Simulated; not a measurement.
# Tl2Nd, r2SCAN: a self-consistent calculation at fixed positions

Program: an electronic-structure code (development build), plane waves with its own PAW datasets. The cell is a known structure type with other elements put in, at an estimated volume. It was generated, and needn't be a real material.

## Input

Lengths are in Å, energies in eV and positions fractional. Keys for the starting density, mixing and convergence are left out.

```yaml
crystal:
  lattice:
    - [5.115302, 0.0, 0.0]
    - [-2.557651, 4.429983, 0.0]
    - [0.0, 0.0, 3.671668]
  atoms:
    - { symbol: Tl, position: [0.3333, 0.6667, 0.46] }
    - { symbol: Tl, position: [0.6667, 0.3333, 0.54] }
    - { symbol: Nd, position: [0.0, 0.0, 0.0] }
kpoints:
  mp_grid: { grid: [4, 4, 5], shift: [0.0, 0.0, 0.5] }
magnetization:
  spin_polarized: false
scf:
  occupations: { method: fermi_dirac }
  lower_state_search: standard
hamiltonian:
  pseudopotentials: { kind: paw }
  xc: r2scan
basis:
  ecutwfc: 500
```

## Result

- Free energy: -30260.6148 eV per cell, -10086.8716 eV per atom (its zero depends on the PAW datasets)
- Energy extrapolated to zero smearing: -30260.4311 eV per cell
- Valence electrons: 40
- k-points at the start of the run: 27
- Spin: not polarised

Electrons near each atom are the smooth valence density's integral over a sphere (radii in Å: Tl 1.40, Nd 1.40). The spheres may overlap, only waves up to 11 Å⁻¹ are summed, and the values aren't ionic charges.

| Atom | Electrons |
|---|---|
| Tl 1 | 11.41 |
| Tl 2 | 11.41 |
| Nd 3 | 11.50 |

Long-wave Fourier components of the smooth valence density, as its integral over the cell times exp(-iG·r), in electrons:

| h k l | d, Å | Re | Im |
|---|---|---|---|
| 0 1 0 | 4.430 | -0.09 | 0.00 |
| 1 0 0 | 4.430 | -0.09 | 0.00 |
| 1 -1 0 | 4.430 | -0.10 | 0.00 |
| 0 0 1 | 3.672 | -8.11 | 0.00 |
| 0 1 1 | 2.827 | 15.1 | 0.00 |
| 0 1 -1 | 2.827 | 9.44 | 0.00 |
| 1 0 1 | 2.827 | 9.44 | 0.00 |
| 1 0 -1 | 2.827 | 15.1 | 0.00 |
| 1 -1 1 | 2.827 | 15.1 | 0.00 |
| 1 -1 -1 | 2.827 | 9.44 | 0.00 |
| 1 1 0 | 2.558 | 16.6 | 0.00 |
| 2 -1 0 | 2.558 | 16.6 | 0.00 |
| 1 -2 0 | 2.558 | 16.6 | 0.00 |
| 0 2 0 | 2.215 | -0.43 | 0.00 |

This state isn't known to be the ground state.
